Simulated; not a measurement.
# BaNiY2O5, r2SCAN: a self-consistent calculation at fixed positions

Program: an electronic-structure code (development build), plane waves with its own PAW datasets. The cell is a known structure type with other elements put in, at an estimated volume. It was generated, and needn't be a real material.

## Input

Lengths are in Å, energies in eV and positions fractional. Keys for the starting density, mixing and convergence are left out.

```yaml
crystal:
  lattice:
    - [0.0, 5.872087, 0.0]
    - [3.835102, 0.0, 0.0]
    - [1.917551, 2.936043, -5.769424]
  atoms:
    - { symbol: Ba, position: [0.0, 0.0, 0.0] }
    - { symbol: Ni, position: [0.5, 0.5, 0.0] }
    - { symbol: "Y", position: [0.7029, 0.2029, 0.5942] }
    - { symbol: "Y", position: [0.2971, 0.7971, 0.4058] }
    - { symbol: O, position: [0.112, 0.352, 0.296] }
    - { symbol: O, position: [0.592, 0.352, 0.296] }
    - { symbol: O, position: [0.888, 0.648, 0.704] }
    - { symbol: O, position: [0.408, 0.648, 0.704] }
    - { symbol: O, position: [0.5, 0.0, 0.0] }
kpoints:
  mp_grid: { grid: [4, 5, 3], shift: [0.5, 0.0, 0.0] }
magnetization:
  spin_polarized: false
scf:
  occupations: { method: gaussian, width: 0.2373 }
  lower_state_search: "off"
hamiltonian:
  pseudopotentials: { kind: paw }
  xc: r2scan
basis:
  ecutwfc: 500
```

## Result

- Free energy: -22385.2973 eV per cell, -2487.2553 eV per atom (its zero depends on the PAW datasets)
- Energy extrapolated to zero smearing: -22385.2224 eV per cell
- Valence electrons: 80
- k-points at the start of the run: 30
- Spin: not polarised

Electrons near each atom are the smooth valence density's integral over a sphere (radii in Å: Ba 1.40, Ni 1.38, Y 1.40, O 0.95). The spheres may overlap, only waves up to 11 Å⁻¹ are summed, and the values aren't ionic charges.

| Atom | Electrons |
|---|---|
| Ba 1 | 7.34 |
| Ni 2 | 17.84 |
| Y 3 | 8.90 |
| Y 4 | 8.90 |
| O 5 | 5.67 |
| O 6 | 5.67 |
| O 7 | 5.67 |
| O 8 | 5.67 |
| O 9 | 5.78 |

Long-wave Fourier components of the smooth valence density, as its integral over the cell times exp(-iG·r), in electrons:

| h k l | d, Å | Re | Im |
|---|---|---|---|
| 0 0 1 | 5.769 | 8.56 | 0.00 |
| 1 0 0 | 5.233 | -20.7 | 0.00 |
| 1 0 1 | 5.233 | -20.7 | 0.00 |
| 0 1 0 | 3.639 | -13.4 | 0.00 |
| 0 1 1 | 3.639 | -13.4 | 0.00 |
| 1 0 2 | 3.217 | -4.88 | 0.00 |
| 1 0 -1 | 3.217 | -4.88 | 0.00 |
| 1 1 1 | 3.211 | 2.80 | 0.00 |
| 1 -1 0 | 3.211 | 2.80 | 0.00 |
| 2 0 1 | 2.936 | 13.4 | 0.00 |
| 0 0 2 | 2.885 | 9.79 | 0.00 |
| 1 1 0 | 2.806 | 19.6 | 0.00 |
| 1 1 2 | 2.806 | 19.6 | 0.00 |
| 1 -1 1 | 2.806 | 19.6 | 0.00 |

This state isn't known to be the ground state.
